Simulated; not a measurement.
# TbGe2Co2, a composed functional: a self-consistent calculation at fixed positions

Program: an electronic-structure code (development build), plane waves with its own PAW datasets. The cell matches entry 1006158 of the Crystallography Open Database, at 1.048 times its volume per atom.

## Input

Lengths are in Å, energies in eV and positions fractional. Keys for the starting density, mixing and convergence are left out.

```yaml
crystal:
  lattice:
    - [0.0, 4.044652, 0.0]
    - [4.044652, 0.0, 0.0]
    - [2.022326, 2.022326, -5.122474]
  atoms:
    - { symbol: Tb, position: [0.0, 0.0, 0.0] }
    - { symbol: Ge, position: [0.3728, 0.3728, 0.2544] }
    - { symbol: Ge, position: [0.6272, 0.6272, 0.7456] }
    - { symbol: Co, position: [0.75, 0.25, 0.5] }
    - { symbol: Co, position: [0.25, 0.75, 0.5] }
kpoints:
  mp_grid: { grid: [5, 5, 4], shift: [0.5, 0.5, 0.5] }
magnetization:
  spin_polarized: false
scf:
  occupations: { method: fermi_dirac }
  lower_state_search: standard
hamiltonian:
  pseudopotentials: { kind: paw }
  xc: { exchange: r2scan, correlation: pbesol }
basis:
  ecutwfc: 500
```

## Result

- Free energy: -28853.2598 eV per cell, -5770.6520 eV per atom (its zero depends on the PAW datasets)
- Energy extrapolated to zero smearing: -28853.1801 eV per cell
- Valence electrons: 81
- k-points at the start of the run: 50 (the crystal's symmetry wasn't imposed)
- Spin: not polarised

Electrons near each atom are the smooth valence density's integral over a sphere (radii in Å: Tb 1.40, Ge 1.40, Co 1.39). The spheres may overlap, only waves up to 11 Å⁻¹ are summed, and the values aren't ionic charges.

| Atom | Electrons |
|---|---|
| Tb 1 | 16.80 |
| Ge 2 | 13.38 |
| Ge 3 | 13.38 |
| Co 4 | 16.80 |
| Co 5 | 16.80 |

Long-wave Fourier components of the smooth valence density, as its integral over the cell times exp(-iG·r), in electrons:

| h k l | d, Å | Re | Im |
|---|---|---|---|
| 0 0 1 | 5.122 | -15.6 | 0.00 |
| 0 1 0 | 3.762 | -1.73 | 0.00 |
| 0 1 1 | 3.762 | -1.73 | 0.00 |
| 1 0 0 | 3.762 | -1.73 | 0.00 |
| 1 0 1 | 3.762 | -1.73 | 0.00 |
| 1 1 1 | 2.860 | 5.28 | 0.00 |
| 1 -1 0 | 2.860 | 5.28 | 0.00 |
| 0 1 2 | 2.609 | 23.4 | 0.00 |
| 0 1 -1 | 2.609 | 23.4 | 0.00 |
| 1 0 2 | 2.609 | 23.4 | 0.00 |
| 1 0 -1 | 2.609 | 23.4 | 0.00 |
| 0 0 2 | 2.561 | 15.4 | 0.00 |
| 1 1 0 | 2.497 | 32.1 | 0.00 |
| 1 1 2 | 2.497 | 32.1 | 0.00 |

This state isn't known to be the ground state.
